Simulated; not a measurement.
# SnNbRh, RPBE: a self-consistent calculation at fixed positions

Program: an electronic-structure code (development build), plane waves with its own PAW datasets. The cell is strained, with displaced atoms. It was generated, and needn't be a real material.

## Input

Lengths are in Å, energies in eV and positions fractional. Keys for the starting density, mixing and convergence are left out.

```yaml
crystal:
  lattice:
    - [0.031942, 2.979597, 2.905981]
    - [2.960039, -0.007866, 2.945788]
    - [3.00093, 3.060294, -0.048756]
  atoms:
    - { symbol: Sn, position: [0.227914, 0.24272, 0.290393] }
    - { symbol: Nb, position: [0.959943, 0.032129, 0.972008] }
    - { symbol: Rh, position: [0.505722, 0.496021, 0.460945] }
kpoints:
  mp_grid: { grid: [5, 5, 5], shift: [0.0, 0.0, 0.0] }
magnetization:
  spin_polarized: false
scf:
  occupations: { method: gaussian, width: 0.0629 }
  lower_state_search: "off"
hamiltonian:
  pseudopotentials: { kind: paw }
  xc: rpbe
basis:
  ecutwfc: 420
```

## Result

- Free energy: -16999.4827 eV per cell, -5666.4942 eV per atom (its zero depends on the PAW datasets)
- Energy extrapolated to zero smearing: -16999.4783 eV per cell
- Valence electrons: 44
- k-points at the start of the run: 63
- Spin: not polarised

Electrons near each atom are the smooth valence density's integral over a sphere (radii in Å: Sn 1.40, Nb 1.40, Rh 1.40). The spheres may overlap, only waves up to 11 Å⁻¹ are summed, and the values aren't ionic charges.

| Atom | Electrons |
|---|---|
| Sn 1 | 13.21 |
| Nb 2 | 11.58 |
| Rh 3 | 16.59 |

Long-wave Fourier components of the smooth valence density, as the integral over the cell of the density times exp(-iG·r), in electrons:

| h k l | d, Å | Re | Im |
|---|---|---|---|
| 0 0 1 | 3.505 | -6.25 | -10.5 |
| 0 1 0 | 3.442 | -3.85 | -11.0 |
| 1 1 1 | 3.430 | -3.35 | 8.02 |
| 1 0 0 | 3.382 | -3.14 | -6.51 |
| 1 0 1 | 3.022 | 8.56 | 6.06 |
| 0 1 1 | 2.964 | 8.96 | 4.36 |
| 1 1 0 | 2.949 | 9.25 | -1.28 |
| 0 1 -1 | 2.143 | 16.5 | -1.49 |
| 1 1 2 | 2.142 | 15.8 | 3.25 |
| 1 0 -1 | 2.093 | 15.9 | 0.42 |
| 1 -1 0 | 2.091 | 16.3 | 1.85 |
| 1 2 1 | 2.088 | 16.5 | 1.80 |
| 2 1 1 | 2.080 | 16.0 | 3.62 |
| 1 0 2 | 1.843 | -0.90 | 3.45 |

This state isn't known to be the ground state.
